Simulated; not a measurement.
# Se6HfK2, PBE: a self-consistent calculation at fixed positions

Program: an electronic-structure code (development build), plane waves with its own PAW datasets. The cell is a known structure type with other elements put in, at an estimated volume. It was generated, and needn't be a real material.

## Input

Lengths are in Å, energies in eV and positions fractional. Keys for the starting density, mixing and convergence are left out.

```yaml
crystal:
  lattice:
    - [0.0, 5.190328, 5.190328]
    - [5.190328, 0.0, 5.190328]
    - [5.190328, 5.190328, 0.0]
  atoms:
    - { symbol: Se, position: [0.7563, 0.2437, 0.2437] }
    - { symbol: Se, position: [0.2437, 0.7563, 0.2437] }
    - { symbol: Se, position: [0.2437, 0.7563, 0.7563] }
    - { symbol: Se, position: [0.7563, 0.2437, 0.7563] }
    - { symbol: Se, position: [0.2437, 0.2437, 0.7563] }
    - { symbol: Se, position: [0.7563, 0.7563, 0.2437] }
    - { symbol: Hf, position: [0.0, 0.0, 0.0] }
    - { symbol: K, position: [0.25, 0.25, 0.25] }
    - { symbol: K, position: [0.75, 0.75, 0.75] }
kpoints:
  mp_grid: { grid: [3, 3, 3], shift: [0.0, 0.0, 0.0] }
magnetization:
  spin_polarized: false
scf:
  occupations: { method: fermi_dirac }
  lower_state_search: "off"
hamiltonian:
  pseudopotentials: { kind: paw }
  xc: pbe
basis:
  ecutwfc: 420
```

## Result

- Free energy: -51615.8423 eV per cell, -5735.0936 eV per atom (its zero depends on the PAW datasets)
- Energy extrapolated to zero smearing: -51615.7021 eV per cell
- Valence electrons: 140
- k-points at the start of the run: 4
- Spin: not polarised

Electrons near each atom are the smooth valence density's integral over a sphere (radii in Å: Se 1.40, Hf 1.40, K 1.40). The spheres may overlap, only waves up to 11 Å⁻¹ are summed, and the values aren't ionic charges.

| Atom | Electrons |
|---|---|
| Se 1 | 14.79 |
| Se 2 | 14.79 |
| Se 3 | 14.79 |
| Se 4 | 14.79 |
| Se 5 | 14.79 |
| Se 6 | 14.79 |
| Hf 7 | 24.34 |
| K 8 | 7.76 |
| K 9 | 7.76 |

Long-wave Fourier components of the smooth valence density, as its integral over the cell times exp(-iG·r), in electrons:

| h k l | d, Å | Re | Im |
|---|---|---|---|
| 0 0 1 | 5.993 | 26.4 | 0.00 |
| 0 1 0 | 5.993 | 26.4 | 0.00 |
| 1 0 0 | 5.993 | 26.4 | 0.00 |
| 1 1 1 | 5.993 | 26.4 | 0.00 |
| 0 1 1 | 5.190 | 36.0 | 0.00 |
| 1 0 1 | 5.190 | 36.0 | 0.00 |
| 1 1 0 | 5.190 | 36.0 | 0.00 |
| 0 1 -1 | 3.670 | 7.03 | 0.00 |
| 1 0 -1 | 3.670 | 7.03 | 0.00 |
| 1 1 2 | 3.670 | 7.03 | 0.00 |
| 1 2 1 | 3.670 | 7.03 | 0.00 |
| 1 -1 0 | 3.670 | 7.03 | 0.00 |
| 2 1 1 | 3.670 | 7.03 | 0.00 |
| 0 1 2 | 3.130 | 16.9 | 0.00 |

This state isn't known to be the ground state.
